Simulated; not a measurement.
# SnMnF6, r2SCAN with spin-orbit coupling: a self-consistent calculation at fixed positions

Program: an electronic-structure code (development build), plane waves with its own PAW datasets. The cell is strained, with displaced atoms. It was generated, and needn't be a real material.

## Input

Lengths are in Å, energies in eV and positions fractional. Keys for the starting density, mixing and convergence are left out.

```yaml
crystal:
  lattice:
    - [2.827729, 4.845078, 0.046139]
    - [-2.69935, 4.770958, 0.057722]
    - [-0.052882, -3.153118, 4.808267]
  atoms:
    - { symbol: Sn, position: [0.98947, 0.989144, 0.97777] }
    - { symbol: Mn, position: [0.442726, 0.523701, 0.497249], spin: 4.5, spin_axis: [-0.0092, -0.54835, 0.8362] }
    - { symbol: F, position: [0.380474, 0.859631, 0.255629] }
    - { symbol: F, position: [0.998713, 0.429633, 0.240046] }
    - { symbol: F, position: [0.842383, 0.935907, 0.253626] }
    - { symbol: F, position: [0.566654, 0.16018, 0.702567] }
    - { symbol: F, position: [0.983474, 0.601073, 0.786173] }
    - { symbol: F, position: [0.245482, 0.958485, 0.786098] }
kpoints:
  mp_grid: { grid: [4, 4, 4], shift: [0.5, 0.5, 0.5] }
magnetization:
  noncollinear: true
  spin_orbit: true
scf:
  occupations: { method: fermi_dirac }
hamiltonian:
  pseudopotentials: { kind: paw_fr }
  xc: r2scan
basis:
  ecutwfc: 500
```

## Result

- Free energy: -14790.6238 eV per cell, -1848.8280 eV per atom (its zero depends on the PAW datasets)
- Energy extrapolated to zero smearing: -14790.6238 eV per cell
- Valence electrons: 71
- k-points at the start of the run: 64
- Spin: spinor wavefunctions
- Total spin moment of the cell: about (-0.1, -2.7, 4.2) μB

Electrons near each atom are the smooth valence density's integral over a sphere (radii in Å: Sn 1.40, Mn 1.40, F 0.96). The spheres may overlap, only waves up to 11 Å⁻¹ are summed, and the values aren't ionic charges. The spin moments are the program's own, under a smooth weight round each atom that overlaps its neighbours', so an atom can show some of a neighbour's spin and they needn't add up to the total.

| Atom | Electrons | Spin moment (x, y, z), μB |
|---|---|---|
| Sn 1 | 12.31 | 0.00, 0.00, 0.00 |
| Mn 2 | 13.26 | -0.04, -2.42, 3.69 |
| F 3 | 6.71 | 0.00, -0.01, 0.02 |
| F 4 | 6.66 | 0.00, -0.03, 0.04 |
| F 5 | 6.64 | 0.00, 0.00, 0.01 |
| F 6 | 6.66 | 0.00, -0.02, 0.04 |
| F 7 | 6.74 | 0.00, -0.01, 0.01 |
| F 8 | 6.70 | 0.00, -0.05, 0.07 |

Long-wave Fourier components of the smooth valence density, as its integral over the cell times exp(-iG·r), in electrons:

| h k l | d, Å | Re | Im |
|---|---|---|---|
| 0 0 1 | 4.842 | -0.80 | 0.56 |
| 1 0 0 | 4.607 | 4.95 | -5.71 |
| 1 1 -1 | 4.534 | 3.52 | -4.72 |
| 0 1 0 | 4.522 | 6.98 | 7.28 |
| 1 1 0 | 4.048 | 12.3 | 4.29 |
| 1 0 -1 | 4.019 | 20.0 | 5.60 |
| 0 1 -1 | 3.941 | 15.0 | -0.23 |
| 1 0 1 | 2.916 | 23.6 | -0.15 |
| 0 1 1 | 2.902 | 20.2 | 2.41 |
| 1 1 -2 | 2.868 | 20.5 | 1.04 |
| 2 1 -1 | 2.804 | 4.81 | 5.53 |
| 1 -1 0 | 2.763 | 0.98 | -0.95 |
| 1 2 -1 | 2.740 | 5.18 | -4.02 |
| 1 1 1 | 2.510 | -7.95 | -2.40 |

This state isn't known to be the ground state.
